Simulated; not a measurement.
# Al2P2, r2SCAN: a self-consistent calculation at fixed positions

Program: an electronic-structure code (development build), plane waves with its own PAW datasets. The cell is strained, with displaced atoms. It was generated, and needn't be a real material.

## Input

Lengths are in Å, energies in eV and positions fractional. Keys for the starting density, mixing and convergence are left out.

```yaml
crystal:
  lattice:
    - [-2.76964, 0.039863, 2.686583]
    - [2.735674, 0.039591, 2.652617]
    - [-0.000271, 5.3145, 0.079454]
  atoms:
    - { symbol: Al, position: [0.972555, 0.973733, 0.006098] }
    - { symbol: Al, position: [0.459712, 0.558494, 0.499943] }
    - { symbol: P, position: [0.996563, 0.45931, 0.250762] }
    - { symbol: P, position: [0.490084, 0.021685, 0.731258] }
kpoints:
  mp_grid: { grid: [5, 5, 4], shift: [0.0, 0.0, 0.0] }
magnetization:
  spin_polarized: false
scf:
  occupations: { method: fermi_dirac, width: 0.111 }
  lower_state_search: "off"
hamiltonian:
  pseudopotentials: { kind: paw }
  xc: r2scan
basis:
  ecutwfc: 500
```

## Result

- Free energy: -2601.6172 eV per cell, -650.4043 eV per atom (its zero depends on the PAW datasets)
- Energy extrapolated to zero smearing: -2601.6171 eV per cell
- Valence electrons: 16
- k-points at the start of the run: 51
- Spin: not polarised

Electrons near each atom are the smooth valence density's integral over a sphere (radii in Å: Al 1.40, P 1.39). The spheres may overlap, only waves up to 11 Å⁻¹ are summed, and the values aren't ionic charges.

| Atom | Electrons |
|---|---|
| Al 1 | 2.32 |
| Al 2 | 2.48 |
| P 3 | 4.86 |
| P 4 | 4.86 |

Long-wave Fourier components of the smooth valence density, as the integral over the cell of the density times exp(-iG·r), in electrons:

| h k l | d, Å | Re | Im |
|---|---|---|---|
| 0 0 1 | 5.313 | -0.46 | -0.08 |
| 1 0 0 | 3.856 | 0.02 | -0.21 |
| 0 1 0 | 3.808 | 0.09 | -0.54 |
| 1 0 1 | 3.153 | 1.58 | -3.97 |
| 0 1 1 | 3.127 | 0.60 | 3.98 |
| 1 0 -1 | 3.089 | 1.12 | 4.25 |
| 0 1 -1 | 3.064 | 1.01 | -3.92 |
| 1 -1 0 | 2.752 | -2.37 | 0.23 |
| 1 1 0 | 2.669 | -2.17 | -0.22 |
| 0 0 2 | 2.656 | -2.14 | -0.36 |
| 1 -1 -1 | 2.444 | -0.26 | -0.03 |
| 1 -1 1 | 2.444 | 0.54 | -0.05 |
| 1 1 1 | 2.414 | -0.13 | -0.01 |
| 1 1 -1 | 2.357 | 0.35 | 0.03 |

This state isn't known to be the ground state.
